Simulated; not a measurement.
# Bi2Ca2Pb2, a composed functional: a self-consistent calculation at fixed positions

Program: an electronic-structure code (development build), plane waves with its own PAW datasets. The cell is a known structure type with other elements put in, at an estimated volume. It was generated, and needn't be a real material.

## Input

Lengths are in Å, energies in eV and positions fractional. Keys for the starting density, mixing and convergence are left out.

```yaml
crystal:
  lattice:
    - [5.066884, 0.0, 0.0]
    - [-2.533442, 4.388052, 0.0]
    - [0.0, 0.0, 7.603939]
  atoms:
    - { symbol: Bi, position: [0.3333, 0.6667, 0.25] }
    - { symbol: Bi, position: [0.6666, 0.3333, 0.75] }
    - { symbol: Ca, position: [0.0, 0.0, 0.0] }
    - { symbol: Ca, position: [0.0, 0.0, 0.5] }
    - { symbol: Pb, position: [0.3333, 0.6667, 0.75] }
    - { symbol: Pb, position: [0.6666, 0.3333, 0.25] }
kpoints:
  mp_grid: { grid: [3, 3, 1], shift: [0, 0, 0] }
magnetization:
  spin_polarized: false
scf:
  occupations: { method: fermi_dirac }
hamiltonian:
  pseudopotentials: { kind: paw }
  xc:
    exchange: pbe
    correlation: pbe
    exx: { coeff: 0.493, omega: 0.202 }
basis:
  ecutwfc: 420
```

## Result

The hybrid ran on the mesh above. Its free energy and density were then corrected to a 4×4×3 mesh, by adding the change that a PBE run showed between the two meshes.

- Free energy: -52273.4531 eV per cell, -8712.2422 eV per atom (its zero depends on the PAW datasets)
- Valence electrons: 78
- k-points at the start of the run: 4
- Spin: not polarised

Electrons near each atom are the smooth valence density's integral over a sphere (radii in Å: Bi 1.40, Ca 1.40, Pb 1.40). The spheres may overlap, only waves up to 11 Å⁻¹ are summed, and the values aren't ionic charges.

| Atom | Electrons |
|---|---|
| Bi 1 | 12.99 |
| Bi 2 | 12.99 |
| Ca 3 | 8.33 |
| Ca 4 | 8.33 |
| Pb 5 | 12.17 |
| Pb 6 | 12.17 |

Long-wave Fourier components of the smooth valence density, as its integral over the cell times exp(-iG·r), in electrons:

| h k l | d, Å | Re | Im |
|---|---|---|---|
| 0 1 0 | 4.388 | -6.82 | 0.00 |
| 1 0 0 | 4.388 | -6.83 | -0.01 |
| 1 -1 0 | 4.388 | -6.83 | -0.01 |
| 0 0 2 | 3.802 | -24.9 | 0.00 |
| 0 1 1 | 3.801 | 1.03 | 0.00 |
| 0 1 -1 | 3.801 | -1.03 | 0.00 |
| 1 0 1 | 3.801 | -1.03 | 0.00 |
| 1 0 -1 | 3.801 | 1.03 | 0.00 |
| 1 -1 1 | 3.801 | 1.03 | 0.00 |
| 1 -1 -1 | 3.801 | -1.03 | 0.00 |
| 0 1 2 | 2.873 | 25.3 | 0.00 |
| 0 1 -2 | 2.873 | 25.3 | 0.00 |
| 1 0 2 | 2.873 | 25.3 | 0.00 |
| 1 0 -2 | 2.873 | 25.3 | 0.00 |

This state isn't known to be the ground state.
